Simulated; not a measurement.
# CF6Tm2Na, PBE: a self-consistent calculation at fixed positions

Program: an electronic-structure code (development build), plane waves with its own PAW datasets. The cell is a known structure type with other elements put in, then strained and with its atoms displaced. It was generated, and needn't be a real material.

## Input

Lengths are in Å, energies in eV and positions fractional. Keys for the starting density, mixing and convergence are left out.

```yaml
crystal:
  lattice:
    - [0.007919, 3.834092, 3.883392]
    - [3.929565, -0.062707, 3.954018]
    - [3.882519, 3.857672, -0.015662]
  atoms:
    - { symbol: C, position: [0.031208, 0.988514, 0.974887] }
    - { symbol: F, position: [0.743395, 0.237519, 0.234589] }
    - { symbol: F, position: [0.241781, 0.797258, 0.18943] }
    - { symbol: F, position: [0.248079, 0.767794, 0.734827] }
    - { symbol: F, position: [0.785401, 0.220681, 0.755031] }
    - { symbol: F, position: [0.237061, 0.237194, 0.75042] }
    - { symbol: F, position: [0.787916, 0.758856, 0.223886] }
    - { symbol: Tm, position: [0.264073, 0.228762, 0.280701] }
    - { symbol: Tm, position: [0.739331, 0.731022, 0.769098] }
    - { symbol: Na, position: [0.505443, 0.496105, 0.496335] }
kpoints:
  mp_grid: { grid: [4, 4, 4], shift: [0.0, 0.5, 0.5] }
magnetization:
  spin_polarized: false
scf:
  occupations: { method: fermi_dirac }
  lower_state_search: "off"
hamiltonian:
  pseudopotentials: { kind: paw }
  xc: pbe
basis:
  ecutwfc: 420
```

## Result

- Free energy: -32410.2883 eV per cell, -3241.0288 eV per atom (its zero depends on the PAW datasets)
- Energy extrapolated to zero smearing: -32409.9506 eV per cell
- Valence electrons: 101
- k-points at the start of the run: 32
- Spin: not polarised

Electrons near each atom are the smooth valence density's integral over a sphere (radii in Å: C 1.06, F 0.96, Tm 1.40, Na 1.40). The spheres may overlap, only waves up to 11 Å⁻¹ are summed, and the values aren't ionic charges.

| Atom | Electrons |
|---|---|
| C 1 | 3.42 |
| F 2 | 6.71 |
| F 3 | 6.74 |
| F 4 | 6.73 |
| F 5 | 6.73 |
| F 6 | 6.73 |
| F 7 | 6.71 |
| Tm 8 | 20.91 |
| Tm 9 | 20.90 |
| Na 10 | 9.14 |

Long-wave Fourier components of the smooth valence density, as its integral over the cell times exp(-iG·r), in electrons:

| h k l | d, Å | Re | Im |
|---|---|---|---|
| 0 1 0 | 4.575 | 0.59 | -0.23 |
| 0 0 1 | 4.502 | -2.56 | 1.02 |
| 1 1 1 | 4.478 | 3.80 | 0.09 |
| 1 0 0 | 4.466 | -4.21 | -0.43 |
| 1 1 0 | 3.925 | -13.5 | -5.35 |
| 0 1 1 | 3.902 | -14.0 | 3.62 |
| 1 0 1 | 3.876 | -12.4 | 6.32 |
| 0 1 -1 | 2.789 | 28.6 | 10.1 |
| 1 2 1 | 2.787 | 28.6 | 1.59 |
| 1 -1 0 | 2.764 | 28.5 | -6.07 |
| 1 0 -1 | 2.748 | 27.8 | 3.09 |
| 1 1 2 | 2.736 | 28.1 | -8.41 |
| 2 1 1 | 2.728 | 28.2 | 0.64 |
| 1 2 0 | 2.389 | -0.44 | -0.32 |

This state isn't known to be the ground state.
